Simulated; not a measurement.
# I2O2S2, PBE: a self-consistent calculation at fixed positions

Program: an electronic-structure code (development build), plane waves with its own PAW datasets. The cell is a known structure type with other elements put in, at an estimated volume. It was generated, and needn't be a real material.

## Input

Lengths are in Å, energies in eV and positions fractional. Keys for the starting density, mixing and convergence are left out.

```yaml
crystal:
  lattice:
    - [3.902369, 0.0, 0.0]
    - [0.0, 3.480231, 0.0]
    - [0.0, 0.0, 8.335785]
  atoms:
    - { symbol: I, position: [0.0, 0.5, 0.113] }
    - { symbol: I, position: [0.5, 0.0, 0.887] }
    - { symbol: O, position: [0.0, 0.0, 0.98] }
    - { symbol: O, position: [0.5, 0.5, 0.02] }
    - { symbol: S, position: [0.0, 0.0, 0.336] }
    - { symbol: S, position: [0.5, 0.5, 0.664] }
kpoints:
  mp_grid: { grid: [5, 5, 2], shift: [0.0, 0.0, 0.5] }
magnetization:
  spin_polarized: false
scf:
  occupations: { method: fermi_dirac }
  lower_state_search: "off"
hamiltonian:
  pseudopotentials: { kind: paw }
  xc: pbe
basis:
  ecutwfc: 420
```

## Result

- Free energy: -17951.5182 eV per cell, -2991.9197 eV per atom (its zero depends on the PAW datasets)
- Energy extrapolated to zero smearing: -17951.4936 eV per cell
- Valence electrons: 58
- k-points at the start of the run: 9
- Spin: not polarised

Electrons near each atom are the smooth valence density's integral over a sphere (radii in Å: I 1.40, O 0.95, S 1.32). The spheres may overlap, only waves up to 11 Å⁻¹ are summed, and the values aren't ionic charges.

| Atom | Electrons |
|---|---|
| I 1 | 15.45 |
| I 2 | 15.45 |
| O 3 | 5.89 |
| O 4 | 5.89 |
| S 5 | 5.17 |
| S 6 | 5.17 |

Long-wave Fourier components of the smooth valence density, as its integral over the cell times exp(-iG·r), in electrons:

| h k l | d, Å | Re | Im |
|---|---|---|---|
| 0 0 1 | 8.336 | 29.3 | 0.00 |
| 0 0 2 | 4.168 | 9.78 | 0.00 |
| 1 0 1 | 3.534 | 0.00 | -19.1 |
| 1 0 -1 | 3.534 | 0.00 | 19.1 |
| 0 1 1 | 3.212 | 0.00 | 9.80 |
| 0 1 -1 | 3.212 | 0.00 | -9.80 |
| 1 0 2 | 2.849 | 0.00 | -12.8 |
| 1 0 -2 | 2.849 | 0.00 | 12.8 |
| 0 0 3 | 2.779 | 2.44 | 0.00 |
| 0 1 2 | 2.671 | 0.00 | 23.5 |
| 0 1 -2 | 2.671 | 0.00 | -23.5 |
| 1 1 0 | 2.597 | -5.71 | 0.00 |
| 1 -1 0 | 2.597 | -5.71 | 0.00 |
| 1 1 1 | 2.480 | -6.76 | 0.00 |

This state isn't known to be the ground state.
